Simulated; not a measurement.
# Pt3S4Rb2, PBE: a self-consistent calculation at fixed positions

Program: an electronic-structure code (development build), plane waves with its own PAW datasets. The cell is a known structure type with other elements put in, then strained and with its atoms displaced. It was generated, and needn't be a real material.

## Input

Lengths are in Å, energies in eV and positions fractional. Keys for the starting density, mixing and convergence are left out.

```yaml
crystal:
  lattice:
    - [-5.338329, 0.000168, 3.140926]
    - [5.338353, -0.000305, 3.140966]
    - [-0.000284, 6.684012, 3.140801]
  atoms:
    - { symbol: Pt, position: [0.032183, 0.017605, 0.999381] }
    - { symbol: S, position: [0.75383, 0.059617, 0.218225] }
    - { symbol: S, position: [0.295237, 0.965814, 0.73544] }
    - { symbol: S, position: [0.971035, 0.333345, 0.75297] }
    - { symbol: S, position: [0.058132, 0.720073, 0.250842] }
    - { symbol: Pt, position: [0.999711, 0.503143, 0.971409] }
    - { symbol: Pt, position: [0.530213, 0.041997, 0.008664] }
    - { symbol: Rb, position: [0.658046, 0.663387, 0.692309] }
    - { symbol: Rb, position: [0.348236, 0.356079, 0.326685] }
kpoints:
  mp_grid: { grid: [4, 4, 3], shift: [0.0, 0.0, 0.0] }
magnetization:
  spin_polarized: false
scf:
  occupations: { method: fermi_dirac }
  lower_state_search: "off"
hamiltonian:
  pseudopotentials: { kind: paw }
  xc: pbe
basis:
  ecutwfc: 420
```

## Result

- Free energy: -47716.8980 eV per cell, -5301.8776 eV per atom (its zero depends on the PAW datasets)
- Energy extrapolated to zero smearing: -47716.8871 eV per cell
- Valence electrons: 96
- k-points at the start of the run: 26
- Spin: not polarised

Electrons near each atom are the smooth valence density's integral over a sphere (radii in Å: Pt 1.40, S 1.32, Rb 1.40). The spheres may overlap, only waves up to 11 Å⁻¹ are summed, and the values aren't ionic charges.

| Atom | Electrons |
|---|---|
| Pt 1 | 17.09 |
| S 2 | 5.62 |
| S 3 | 5.31 |
| S 4 | 5.65 |
| S 5 | 5.28 |
| Pt 6 | 17.24 |
| Pt 7 | 17.03 |
| Rb 8 | 7.46 |
| Rb 9 | 7.46 |

Long-wave Fourier components of the smooth valence density, as its integral over the cell times exp(-iG·r), in electrons:

| h k l | d, Å | Re | Im |
|---|---|---|---|
| 0 0 1 | 6.684 | 42.7 | 2.53 |
| 1 -1 0 | 5.338 | -11.1 | -2.50 |
| 0 1 0 | 5.018 | 12.3 | -4.88 |
| 1 0 1 | 5.018 | 14.4 | 4.03 |
| 1 0 0 | 5.018 | 14.9 | -0.66 |
| 0 1 1 | 5.018 | 13.6 | -9.40 |
| 1 -1 1 | 4.171 | -17.3 | -3.97 |
| 1 -1 -1 | 4.171 | -18.9 | 0.79 |
| 0 1 -1 | 3.441 | 17.7 | -1.12 |
| 1 0 2 | 3.441 | 16.5 | 5.17 |
| 1 0 -1 | 3.441 | 17.0 | -0.82 |
| 0 1 2 | 3.441 | 17.4 | -13.3 |
| 0 0 2 | 3.342 | 16.6 | 2.11 |
| 1 1 1 | 3.141 | 9.25 | -2.94 |

This state isn't known to be the ground state.
